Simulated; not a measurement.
# Si2Cu2Bi2, a composed functional: a self-consistent calculation at fixed positions

Program: an electronic-structure code (development build), plane waves with its own PAW datasets. The cell is a known structure type with other elements put in, then strained and with its atoms displaced. It was generated, and needn't be a real material.

## Input

Lengths are in Å, energies in eV and positions fractional. Keys for the starting density, mixing and convergence are left out.

```yaml
crystal:
  lattice:
    - [2.096125, 3.620599, 0.063164]
    - [-2.018505, 3.575785, -0.059785]
    - [0.20958, 0.003325, 7.3016]
  atoms:
    - { symbol: Si, position: [0.316627, 0.329004, 0.744677] }
    - { symbol: Si, position: [0.629517, 0.685906, 0.260944] }
    - { symbol: Cu, position: [0.33952, 0.307336, 0.229188] }
    - { symbol: Cu, position: [0.723959, 0.61505, 0.71073] }
    - { symbol: Bi, position: [0.928636, 0.027376, 0.040694] }
    - { symbol: Bi, position: [0.00679, 0.037397, 0.512989] }
kpoints:
  mp_grid: { grid: [5, 5, 3], shift: [0.0, 0.5, 0.5] }
magnetization:
  spin_polarized: false
scf:
  occupations: { method: fermi_dirac, width: 0.0261 }
  lower_state_search: "off"
hamiltonian:
  pseudopotentials: { kind: paw }
  xc:
    exchange: { pbe: { weight: 1.0, kappa: 1.07, mu: 0.2351 } }
    correlation: lyp
basis:
  ecutwfc: 420
```

## Result

- Free energy: -39378.9095 eV per cell, -6563.1516 eV per atom (its zero depends on the PAW datasets)
- Energy extrapolated to zero smearing: -39378.9070 eV per cell
- Valence electrons: 76
- k-points at the start of the run: 38
- Spin: not polarised

Electrons near each atom are the smooth valence density's integral over a sphere (radii in Å: Si 1.40, Cu 1.40, Bi 1.40). The spheres may overlap, only waves up to 11 Å⁻¹ are summed, and the values aren't ionic charges.

| Atom | Electrons |
|---|---|
| Si 1 | 3.50 |
| Si 2 | 3.57 |
| Cu 3 | 18.95 |
| Cu 4 | 18.92 |
| Bi 5 | 12.95 |
| Bi 6 | 12.98 |

Long-wave Fourier components of the smooth valence density, as its integral over the cell times exp(-iG·r), in electrons:

| h k l | d, Å | Re | Im |
|---|---|---|---|
| 0 0 1 | 7.292 | -2.77 | -2.63 |
| 0 0 2 | 3.646 | -14.9 | -17.5 |
| 1 0 0 | 3.602 | 5.05 | 5.56 |
| 1 1 0 | 3.598 | -1.48 | -1.00 |
| 0 1 0 | 3.535 | -0.53 | -7.93 |
| 1 0 1 | 3.297 | -25.4 | 3.42 |
| 0 1 -1 | 3.246 | 23.4 | 3.51 |
| 1 1 -1 | 3.226 | -22.2 | 9.74 |
| 1 1 1 | 3.226 | 23.3 | 8.88 |
| 1 0 -1 | 3.165 | 22.4 | -6.17 |
| 0 1 1 | 3.120 | -19.3 | -10.9 |
| 1 0 2 | 2.631 | 26.4 | 0.50 |
| 0 1 -2 | 2.604 | 26.3 | 0.03 |
| 1 1 -2 | 2.561 | 28.4 | -1.85 |

This state isn't known to be the ground state.
